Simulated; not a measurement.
# F8Li4Cs4, a composed functional: a self-consistent calculation at fixed positions

Program: an electronic-structure code (development build), plane waves with its own PAW datasets. The cell is disordered. It was generated, and needn't be a real material.

## Input

Lengths are in Å, energies in eV and positions fractional. Keys for the starting density, mixing and convergence are left out.

```yaml
crystal:
  lattice:
    - [8.242136, 0.019888, -0.442552]
    - [0.917481, 6.015399, 0.703024]
    - [1.029205, 0.397896, 6.56202]
  atoms:
    - { symbol: F, position: [0.379657, 0.814509, 0.440585] }
    - { symbol: F, position: [0.37809, 0.807807, 0.963336] }
    - { symbol: Li, position: [0.790886, 0.364947, 0.120303] }
    - { symbol: Li, position: [0.142548, 0.835362, 0.248283] }
    - { symbol: Li, position: [0.486265, 0.365601, 0.18224] }
    - { symbol: Li, position: [0.899952, 0.183695, 0.811419] }
    - { symbol: Cs, position: [0.103145, 0.314416, 0.378881] }
    - { symbol: Cs, position: [0.12486, 0.729275, 0.746888] }
    - { symbol: Cs, position: [0.601719, 0.572431, 0.714612] }
    - { symbol: Cs, position: [0.682417, 0.880044, 0.149917] }
    - { symbol: F, position: [0.969168, 0.083135, 0.109189] }
    - { symbol: F, position: [0.773324, 0.178289, 0.42348] }
    - { symbol: F, position: [0.271603, 0.343336, 0.991924] }
    - { symbol: F, position: [0.090426, 0.261383, 0.974311] }
    - { symbol: F, position: [0.415322, 0.07676, 0.369443] }
    - { symbol: F, position: [0.287726, 0.600515, 0.102852] }
kpoints:
  mp_grid: { grid: [3, 3, 3], shift: [0.0, 0.0, 0.5] }
magnetization:
  spin_polarized: false
scf:
  occupations: { method: gaussian, width: 0.0268 }
  lower_state_search: "off"
hamiltonian:
  pseudopotentials: { kind: paw }
  xc: { exchange: { b88: 0.82, rpw86: 0.18 }, correlation: lda }
basis:
  ecutwfc: 420
```

## Result

- Free energy: -30439.0908 eV per cell, -1902.4432 eV per atom (its zero depends on the PAW datasets)
- Energy extrapolated to zero smearing: -30439.0887 eV per cell
- Valence electrons: 104
- k-points at the start of the run: 14
- Spin: not polarised

Electrons near each atom are the smooth valence density's integral over a sphere (radii in Å: F 0.96, Li 1.40, Cs 1.40). The spheres may overlap, only waves up to 11 Å⁻¹ are summed, and the values aren't ionic charges.

| Atom | Electrons |
|---|---|
| F 1 | 6.73 |
| F 2 | 6.72 |
| Li 3 | 2.77 |
| Li 4 | 2.62 |
| Li 5 | 2.72 |
| Li 6 | 2.60 |
| Cs 7 | 6.74 |
| Cs 8 | 6.72 |
| Cs 9 | 6.72 |
| Cs 10 | 6.73 |
| F 11 | 6.78 |
| F 12 | 6.67 |
| F 13 | 6.70 |
| F 14 | 6.74 |
| F 15 | 6.74 |
| F 16 | 6.77 |

Long-wave Fourier components of the smooth valence density, as its integral over the cell times exp(-iG·r), in electrons:

| h k l | d, Å | Re | Im |
|---|---|---|---|
| 1 0 0 | 8.143 | -1.26 | -18.8 |
| 0 0 1 | 6.508 | 15.0 | -16.9 |
| 0 1 0 | 5.957 | 4.69 | -4.56 |
| 1 0 1 | 5.282 | 6.38 | -8.31 |
| 1 1 0 | 5.134 | 9.61 | -11.6 |
| 1 0 -1 | 4.906 | 8.75 | -13.0 |
| 0 1 1 | 4.860 | -16.7 | -13.0 |
| 1 -1 0 | 4.537 | -7.12 | 25.5 |
| 1 1 1 | 4.506 | 4.97 | 6.29 |
| 2 0 0 | 4.071 | -5.71 | 5.11 |
| 0 1 -1 | 4.041 | 1.64 | 9.40 |
| 1 -1 -1 | 3.905 | 7.32 | 11.5 |
| 1 1 -1 | 3.680 | -2.29 | -0.55 |
| 2 1 0 | 3.584 | 6.00 | 9.00 |

This state isn't known to be the ground state.
